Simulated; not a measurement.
# Rh2Bi2Ca, PBE0: a self-consistent calculation at fixed positions

Program: an electronic-structure code (development build), plane waves with its own PAW datasets. The cell is a known structure type with other elements put in, at an estimated volume. It was generated, and needn't be a real material.

## Input

Lengths are in Å, energies in eV and positions fractional. Keys for the starting density, mixing and convergence are left out.

```yaml
crystal:
  lattice:
    - [2.3207618, 4.01967733, 0.0]
    - [-2.3207618, 4.01967733, 0.0]
    - [0.0, 0.0, 7.53634316]
  atoms:
    - { symbol: Rh, position: [0.3333, 0.3334, 0.6299], spin: 1.0 }
    - { symbol: Rh, position: [0.6667, 0.6666, 0.3701], spin: 1.0 }
    - { symbol: Bi, position: [0.3333, 0.3334, 0.2422], spin: 0.0 }
    - { symbol: Bi, position: [0.6667, 0.6666, 0.7578], spin: 0.0 }
    - { symbol: Ca, position: [0.0, 0.0, 0.0], spin: 0.0 }
kpoints:
  mp_grid: { grid: [5, 5, 3], shift: [0, 0, 0] }
magnetization:
  spin_polarized: true
scf:
  occupations: { method: fermi_dirac }
hamiltonian:
  pseudopotentials: { kind: paw }
  xc: pbe0
basis:
  ecutwfc: 420
```

## Result

- Free energy: -39420.7872 eV per cell, -7884.1574 eV per atom (its zero depends on the PAW datasets)
- Energy extrapolated to zero smearing: -39420.7724 eV per cell
- Valence electrons: 74
- k-points at the start of the run: 24
- Spin: collinear
- Total spin moment of the cell: about -0.9 μB

Electrons near each atom are the smooth valence density's integral over a sphere (radii in Å: Rh 1.40, Bi 1.40, Ca 1.40). The spheres may overlap, only waves up to 11 Å⁻¹ are summed, and the values aren't ionic charges. The spin moments are the program's own, from other spheres that don't overlap.

| Atom | Electrons | Spin moment, μB |
|---|---|---|
| Rh 1 | 15.99 | -0.30 |
| Rh 2 | 15.99 | -0.30 |
| Bi 3 | 12.87 | -0.03 |
| Bi 4 | 12.87 | -0.03 |
| Ca 5 | 8.35 | -0.04 |

Long-wave Fourier components of the smooth valence density, as its integral over the cell times exp(-iG·r), in electrons:

| h k l | d, Å | Re | Im |
|---|---|---|---|
| 0 0 1 | 7.536 | -11.5 | 0.00 |
| 0 1 0 | 4.020 | -16.4 | 0.00 |
| 1 0 0 | 4.020 | -16.4 | 0.00 |
| 1 1 0 | 4.020 | -16.4 | 0.00 |
| 0 0 2 | 3.768 | -14.4 | 0.00 |
| 0 1 1 | 3.547 | 13.4 | 0.00 |
| 0 1 -1 | 3.547 | 14.7 | 0.00 |
| 1 0 1 | 3.547 | 13.4 | 0.00 |
| 1 0 -1 | 3.547 | 14.7 | 0.00 |
| 1 1 1 | 3.547 | 14.7 | 0.00 |
| 1 1 -1 | 3.547 | 13.4 | 0.00 |
| 0 1 2 | 2.749 | -5.43 | 0.00 |
| 0 1 -2 | 2.749 | 31.2 | 0.00 |
| 1 0 2 | 2.749 | -5.44 | 0.00 |

This state isn't known to be the ground state.
